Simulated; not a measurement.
# Pd3Y, r2SCAN: a self-consistent calculation at fixed positions

Program: an electronic-structure code (development build), plane waves with its own PAW datasets. The cell matches entry 1522384 of the Crystallography Open Database, at 0.982 times its volume per atom.

## Input

Lengths are in Å, energies in eV and positions fractional. Keys for the starting density, mixing and convergence are left out.

```yaml
crystal:
  lattice:
    - [4.0434374, 0.0, 0.0]
    - [0.0, 4.0434374, 0.0]
    - [0.0, 0.0, 4.0434374]
  atoms:
    - { symbol: Pd, position: [0.0, 0.5, 0.5] }
    - { symbol: Pd, position: [0.5, 0.0, 0.5] }
    - { symbol: Pd, position: [0.5, 0.5, 0.0] }
    - { symbol: "Y", position: [0.0, 0.0, 0.0] }
kpoints:
  mp_grid: { grid: [5, 5, 5], shift: [0.5, 0.5, 0.5] }
magnetization:
  spin_polarized: false
scf:
  occupations: { method: fermi_dirac }
  lower_state_search: "off"
hamiltonian:
  pseudopotentials: { kind: paw }
  xc: r2scan
basis:
  ecutwfc: 500
```

## Result

- Free energy: -24820.4669 eV per cell, -6205.1167 eV per atom (its zero depends on the PAW datasets)
- Energy extrapolated to zero smearing: -24820.4364 eV per cell
- Valence electrons: 65
- k-points at the start of the run: 10
- Spin: not polarised

Electrons near each atom are the smooth valence density's integral over a sphere (radii in Å: Pd 1.40, Y 1.40). The spheres may overlap, only waves up to 11 Å⁻¹ are summed, and the values aren't ionic charges.

| Atom | Electrons |
|---|---|
| Pd 1 | 17.45 |
| Pd 2 | 17.45 |
| Pd 3 | 17.45 |
| Y 4 | 9.10 |

Long-wave Fourier components of the smooth valence density, as its integral over the cell times exp(-iG·r), in electrons:

| h k l | d, Å | Re | Im |
|---|---|---|---|
| 0 0 1 | 4.043 | -7.10 | 0.00 |
| 0 1 0 | 4.043 | -7.10 | 0.00 |
| 1 0 0 | 4.043 | -7.10 | 0.00 |
| 0 1 1 | 2.859 | -6.29 | 0.00 |
| 0 1 -1 | 2.859 | -6.29 | 0.00 |
| 1 0 1 | 2.859 | -6.29 | 0.00 |
| 1 0 -1 | 2.859 | -6.29 | 0.00 |
| 1 1 0 | 2.859 | -6.29 | 0.00 |
| 1 -1 0 | 2.859 | -6.29 | 0.00 |
| 1 1 1 | 2.334 | 31.1 | 0.00 |
| 1 1 -1 | 2.334 | 31.1 | 0.00 |
| 1 -1 1 | 2.334 | 31.1 | 0.00 |
| 1 -1 -1 | 2.334 | 31.1 | 0.00 |
| 0 0 2 | 2.022 | 25.5 | 0.00 |

This state isn't known to be the ground state.
